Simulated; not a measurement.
# PbTiO3, PBE with spin-orbit coupling: a self-consistent calculation at fixed positions

Program: an electronic-structure code (development build), plane waves with its own PAW datasets. The cell is strained, with displaced atoms. It was generated, and needn't be a real material.

## Input

Lengths are in Å, energies in eV and positions fractional. Keys for the starting density, mixing and convergence are left out.

```yaml
crystal:
  lattice:
    - [3.902837, 0.012936, 0.003903]
    - [0.012936, 3.919647, 0.017849]
    - [0.004171, 0.019076, 4.161946]
  atoms:
    - { symbol: Pb, position: [0.99142, 0.004761, 0.020502] }
    - { symbol: Ti, position: [0.50443, 0.481907, 0.543989], spin: 1, spin_axis: [0.001, 0.00458, 0.99999] }
    - { symbol: O, position: [0.485964, 0.508276, 0.115402] }
    - { symbol: O, position: [0.50106, 0.992301, 0.628037] }
    - { symbol: O, position: [0.999176, 0.48265, 0.624009] }
kpoints:
  mp_grid: { grid: [5, 5, 4], shift: [0.5, 0.5, 0.0] }
magnetization:
  noncollinear: true
  spin_orbit: true
scf:
  occupations: { method: gaussian, width: 0.0496 }
hamiltonian:
  pseudopotentials: { kind: paw_fr }
  xc: pbe
basis:
  ecutwfc: 420
```

## Result

- Free energy: -16150.8663 eV per cell, -3230.1733 eV per atom (its zero depends on the PAW datasets)
- Energy extrapolated to zero smearing: -16150.8663 eV per cell
- Valence electrons: 44
- k-points at the start of the run: 100
- Spin: spinor wavefunctions, with every site's spin moment under 0.01 μB

Electrons near each atom are the smooth valence density's integral over a sphere (radii in Å: Pb 1.40, Ti 1.40, O 0.95). The spheres may overlap, only waves up to 11 Å⁻¹ are summed, and the values aren't ionic charges.

| Atom | Electrons |
|---|---|
| Pb 1 | 11.84 |
| Ti 2 | 11.96 |
| O 3 | 5.68 |
| O 4 | 5.69 |
| O 5 | 5.70 |

Long-wave Fourier components of the smooth valence density, as the integral over the cell of the density times exp(-iG·r), in electrons:

| h k l | d, Å | Re | Im |
|---|---|---|---|
| 0 0 1 | 4.162 | -2.33 | 5.08 |
| 0 1 0 | 3.920 | -4.25 | -1.29 |
| 1 0 0 | 3.903 | -4.32 | 0.35 |
| 0 1 1 | 2.866 | 11.0 | 1.11 |
| 1 0 1 | 2.850 | 10.0 | -0.13 |
| 1 0 -1 | 2.844 | 10.6 | -0.14 |
| 0 1 -1 | 2.840 | 9.84 | 0.72 |
| 1 1 0 | 2.775 | 9.30 | 0.24 |
| 1 -1 0 | 2.756 | 9.13 | 0.88 |
| 1 1 1 | 2.317 | 8.10 | -6.61 |
| 1 -1 -1 | 2.304 | 7.45 | 7.90 |
| 1 1 -1 | 2.300 | 7.28 | 6.87 |
| 1 -1 1 | 2.293 | 7.82 | -5.49 |
| 0 0 2 | 2.081 | 8.96 | -13.4 |

This state isn't known to be the ground state.
